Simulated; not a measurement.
# Cl6NaTl2B, PBE0: a self-consistent calculation at fixed positions

Program: an electronic-structure code (development build), plane waves with its own PAW datasets. The cell is a known structure type with other elements put in, then strained and with its atoms displaced. It was generated, and needn't be a real material.

## Input

Lengths are in Å, energies in eV and positions fractional. Keys for the starting density, mixing and convergence are left out.

```yaml
crystal:
  lattice:
    - [-0.200607, 5.000318, 4.98294]
    - [5.019797, -0.120825, 4.903157]
    - [4.96503, 4.865769, -0.066058]
  atoms:
    - { symbol: Cl, position: [0.804726, 0.23776, 0.226091] }
    - { symbol: Cl, position: [0.212409, 0.797862, 0.241109] }
    - { symbol: Cl, position: [0.238156, 0.763343, 0.750969] }
    - { symbol: Cl, position: [0.749189, 0.239679, 0.798702] }
    - { symbol: Cl, position: [0.197504, 0.271822, 0.785728] }
    - { symbol: Cl, position: [0.739788, 0.760729, 0.253322] }
    - { symbol: Na, position: [0.516078, 0.484051, 0.517456] }
    - { symbol: Tl, position: [0.217412, 0.239676, 0.273963] }
    - { symbol: Tl, position: [0.725174, 0.757993, 0.820429] }
    - { symbol: B, position: [0.970063, 0.984761, 0.990753] }
kpoints:
  mp_grid: { grid: [2, 2, 2], shift: [0, 0, 0] }
magnetization:
  spin_polarized: false
scf:
  occupations: { method: fermi_dirac }
hamiltonian:
  pseudopotentials: { kind: paw }
  xc: pbe0
basis:
  ecutwfc: 420
```

## Result

The hybrid ran on the mesh above. Its free energy and density were then corrected to a 3×3×3 mesh, by adding the change that a PBE run showed between the two meshes.

- Free energy: -31020.3768 eV per cell, -3102.0377 eV per atom (its zero depends on the PAW datasets)
- Valence electrons: 80
- k-points at the start of the run: 8
- Spin: not polarised

Electrons near each atom are the smooth valence density's integral over a sphere (radii in Å: Cl 1.28, Na 1.40, Tl 1.40, B 1.15). The spheres may overlap, only waves up to 11 Å⁻¹ are summed, and the values aren't ionic charges.

| Atom | Electrons |
|---|---|
| Cl 1 | 6.20 |
| Cl 2 | 6.14 |
| Cl 3 | 6.15 |
| Cl 4 | 6.20 |
| Cl 5 | 6.19 |
| Cl 6 | 6.18 |
| Na 7 | 8.37 |
| Tl 8 | 11.09 |
| Tl 9 | 11.08 |
| B 10 | 1.92 |

Long-wave Fourier components of the smooth valence density, as its integral over the cell times exp(-iG·r), in electrons:

| h k l | d, Å | Re | Im |
|---|---|---|---|
| 1 0 0 | 5.954 | 0.05 | 1.28 |
| 0 1 0 | 5.830 | -1.92 | -0.91 |
| 0 0 1 | 5.748 | 1.30 | -0.31 |
| 1 1 1 | 5.648 | -9.93 | 1.64 |
| 0 1 1 | 5.086 | 1.35 | -0.02 |
| 1 0 1 | 4.989 | 1.35 | 1.30 |
| 1 1 0 | 4.974 | 0.87 | -5.63 |
| 1 -1 0 | 3.655 | 16.2 | 3.23 |
| 1 0 -1 | 3.609 | 14.8 | 8.79 |
| 2 1 1 | 3.525 | 14.8 | -2.80 |
| 0 1 -1 | 3.520 | 15.4 | 5.40 |
| 1 2 1 | 3.506 | 14.6 | -1.32 |
| 1 1 2 | 3.475 | 13.6 | -6.15 |
| 1 -1 -1 | 3.125 | -3.33 | 3.45 |

This state isn't known to be the ground state.
